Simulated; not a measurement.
# Ho2Ta2O8, a composed functional: a self-consistent calculation at fixed positions

Program: an electronic-structure code (development build), plane waves with its own PAW datasets. The cell matches entry 7707608 of the Crystallography Open Database, at 1.042 times its volume per atom.

## Input

Lengths are in Å, energies in eV and positions fractional. Keys for the starting density, mixing and convergence are left out.

```yaml
crystal:
  lattice:
    - [5.18562, 0.0, 0.0]
    - [0.0, 5.531321, 0.0]
    - [-0.605788, 0.0, 5.341477]
  atoms:
    - { symbol: Ho, position: [0.5, 0.73345, 0.25] }
    - { symbol: Ho, position: [0.5, 0.26655, 0.75] }
    - { symbol: Ta, position: [0.0, 0.1945, 0.25] }
    - { symbol: Ta, position: [0.0, 0.8055, 0.75] }
    - { symbol: O, position: [0.2491, 0.4171, 0.3987] }
    - { symbol: O, position: [0.7509, 0.4171, 0.1013] }
    - { symbol: O, position: [0.7509, 0.5829, 0.6013] }
    - { symbol: O, position: [0.2491, 0.5829, 0.8987] }
    - { symbol: O, position: [0.2316, 0.0617, 0.0041] }
    - { symbol: O, position: [0.7684, 0.0617, 0.4959] }
    - { symbol: O, position: [0.7684, 0.9383, 0.9959] }
    - { symbol: O, position: [0.2316, 0.9383, 0.5041] }
kpoints:
  mp_grid: { grid: [4, 3, 4], shift: [0.0, 0.0, 0.0] }
magnetization:
  spin_polarized: false
scf:
  occupations: { method: fermi_dirac }
  lower_state_search: "off"
hamiltonian:
  pseudopotentials: { kind: paw }
  xc: { exchange: { rpbe: 0.73, pbe: 0.27 }, correlation: lyp }
basis:
  ecutwfc: 420
```

## Result

- Free energy: -47063.8089 eV per cell, -3921.9841 eV per atom (its zero depends on the PAW datasets)
- Energy extrapolated to zero smearing: -47063.1875 eV per cell
- Valence electrons: 116
- k-points at the start of the run: 20
- Spin: not polarised

Electrons near each atom are the smooth valence density's integral over a sphere (radii in Å: Ho 1.40, Ta 1.40, O 0.95). The spheres may overlap, only waves up to 11 Å⁻¹ are summed, and the values aren't ionic charges.

| Atom | Electrons |
|---|---|
| Ho 1 | 18.87 |
| Ho 2 | 18.87 |
| Ta 3 | 11.74 |
| Ta 4 | 11.74 |
| O 5 | 5.77 |
| O 6 | 5.77 |
| O 7 | 5.77 |
| O 8 | 5.77 |
| O 9 | 5.77 |
| O 10 | 5.77 |
| O 11 | 5.77 |
| O 12 | 5.77 |

Long-wave Fourier components of the smooth valence density, as its integral over the cell times exp(-iG·r), in electrons:

| h k l | d, Å | Re | Im |
|---|---|---|---|
| 0 1 0 | 5.531 | 4.42 | 0.00 |
| 1 0 0 | 5.153 | -12.8 | 0.00 |
| 0 1 1 | 3.842 | 9.40 | 0.00 |
| 0 1 -1 | 3.842 | -9.40 | 0.00 |
| 1 1 0 | 3.770 | 10.6 | 0.00 |
| 1 -1 0 | 3.770 | 10.6 | 0.00 |
| 1 1 -1 | 3.207 | 41.5 | 0.00 |
| 1 -1 -1 | 3.207 | -41.5 | 0.00 |
| 1 1 1 | 2.967 | -38.2 | 0.00 |
| 1 -1 1 | 2.967 | 38.2 | 0.00 |
| 0 2 0 | 2.766 | -13.0 | 0.00 |
| 0 0 2 | 2.671 | -14.4 | 0.00 |
| 2 0 0 | 2.576 | 2.67 | 0.00 |
| 1 0 -2 | 2.489 | 0.79 | 0.00 |

This state isn't known to be the ground state.
